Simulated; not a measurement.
# Ga4B4O12, PBE: a self-consistent calculation at fixed positions

Program: an electronic-structure code (development build), plane waves with its own PAW datasets. The cell is a slab in vacuum. It was generated, and needn't be a real material.

## Input

Lengths are in Å, energies in eV and positions fractional. Keys for the starting density, mixing and convergence are left out.

```yaml
crystal:
  lattice:
    - [5.495755, 0.0, 0.0]
    - [0.086534, -4.69707, 0.0]
    - [0.0, 0.0, 23.54620179]
  atoms:
    - { symbol: Ga, position: [0.658067, 0.624104, 0.49480412] }
    - { symbol: Ga, position: [0.336057, 0.097494, 0.63797188] }
    - { symbol: Ga, position: [0.188752, 0.074509, 0.48534599] }
    - { symbol: Ga, position: [0.795063, 0.565322, 0.63786278] }
    - { symbol: B, position: [0.589947, 0.126149, 0.40582684] }
    - { symbol: B, position: [0.244151, 0.579208, 0.57285881] }
    - { symbol: B, position: [0.136233, 0.564467, 0.41629204] }
    - { symbol: B, position: [0.766347, 0.042054, 0.56635618] }
    - { symbol: O, position: [0.520656, 0.216955, 0.45816823] }
    - { symbol: O, position: [0.176801, 0.727561, 0.6178961] }
    - { symbol: O, position: [0.714994, 0.149514, 0.36202812] }
    - { symbol: O, position: [0.331336, 0.732765, 0.52040763] }
    - { symbol: O, position: [0.596648, 0.751166, 0.4128498] }
    - { symbol: O, position: [0.278498, 0.316643, 0.56533512] }
    - { symbol: O, position: [0.224031, 0.368453, 0.36635225] }
    - { symbol: O, position: [0.863338, 0.958754, 0.5169563] }
    - { symbol: O, position: [0.998902, 0.401612, 0.45886339] }
    - { symbol: O, position: [0.64697, 0.907269, 0.6097234] }
    - { symbol: O, position: [0.117773, 0.893495, 0.41518356] }
    - { symbol: O, position: [0.742636, 0.340928, 0.56021022] }
kpoints:
  mp_grid: { grid: [4, 4, 1], shift: [0.5, 0.0, 0.0] }
magnetization:
  spin_polarized: false
scf:
  occupations: { method: fermi_dirac }
hamiltonian:
  pseudopotentials: { kind: paw }
  xc: pbe
basis:
  ecutwfc: 420
```

## Result

- Free energy: -22560.8849 eV per cell, -1128.0442 eV per atom (its zero depends on the PAW datasets)
- Energy extrapolated to zero smearing: -22560.6762 eV per cell
- Valence electrons: 136
- k-points at the start of the run: 8
- Spin: not polarised

Electrons near each atom are the smooth valence density's integral over a sphere (radii in Å: Ga 1.40, B 1.15, O 0.95). The spheres may overlap, only waves up to 11 Å⁻¹ are summed, and the values aren't ionic charges.

| Atom | Electrons |
|---|---|
| Ga 1 | 12.26 |
| Ga 2 | 12.06 |
| Ga 3 | 12.73 |
| Ga 4 | 11.99 |
| B 5 | 5.03 |
| B 6 | 5.71 |
| B 7 | 3.72 |
| B 8 | 5.37 |
| O 9 | 5.85 |
| O 10 | 5.90 |
| O 11 | 5.70 |
| O 12 | 5.83 |
| O 13 | 5.42 |
| O 14 | 5.98 |
| O 15 | 5.38 |
| O 16 | 5.92 |
| O 17 | 5.75 |
| O 18 | 5.92 |
| O 19 | 5.62 |
| O 20 | 5.83 |

Long-wave Fourier components of the smooth valence density, as its integral over the cell times exp(-iG·r), in electrons:

| h k l | d, Å | Re | Im |
|---|---|---|---|
| 0 0 1 | 23.546 | -114 | 12.8 |
| 0 0 2 | 11.773 | 62.3 | -15.7 |
| 0 0 3 | 7.849 | -10.5 | 6.29 |
| 0 0 4 | 5.887 | -15.3 | 8.52 |
| 1 0 0 | 5.495 | -6.57 | -1.28 |
| 1 0 1 | 5.351 | 4.38 | -0.89 |
| 1 0 -1 | 5.351 | 5.78 | 3.44 |
| 1 0 2 | 4.979 | -0.03 | 2.07 |
| 1 0 -2 | 4.979 | -3.12 | -4.26 |
| 0 0 5 | 4.709 | 9.65 | -18.7 |
| 0 1 0 | 4.697 | 4.29 | -1.97 |
| 0 1 1 | 4.606 | -9.57 | -0.99 |
| 0 1 -1 | 4.606 | 1.92 | 2.27 |
| 1 0 3 | 4.501 | -4.21 | -2.20 |

This state isn't known to be the ground state.
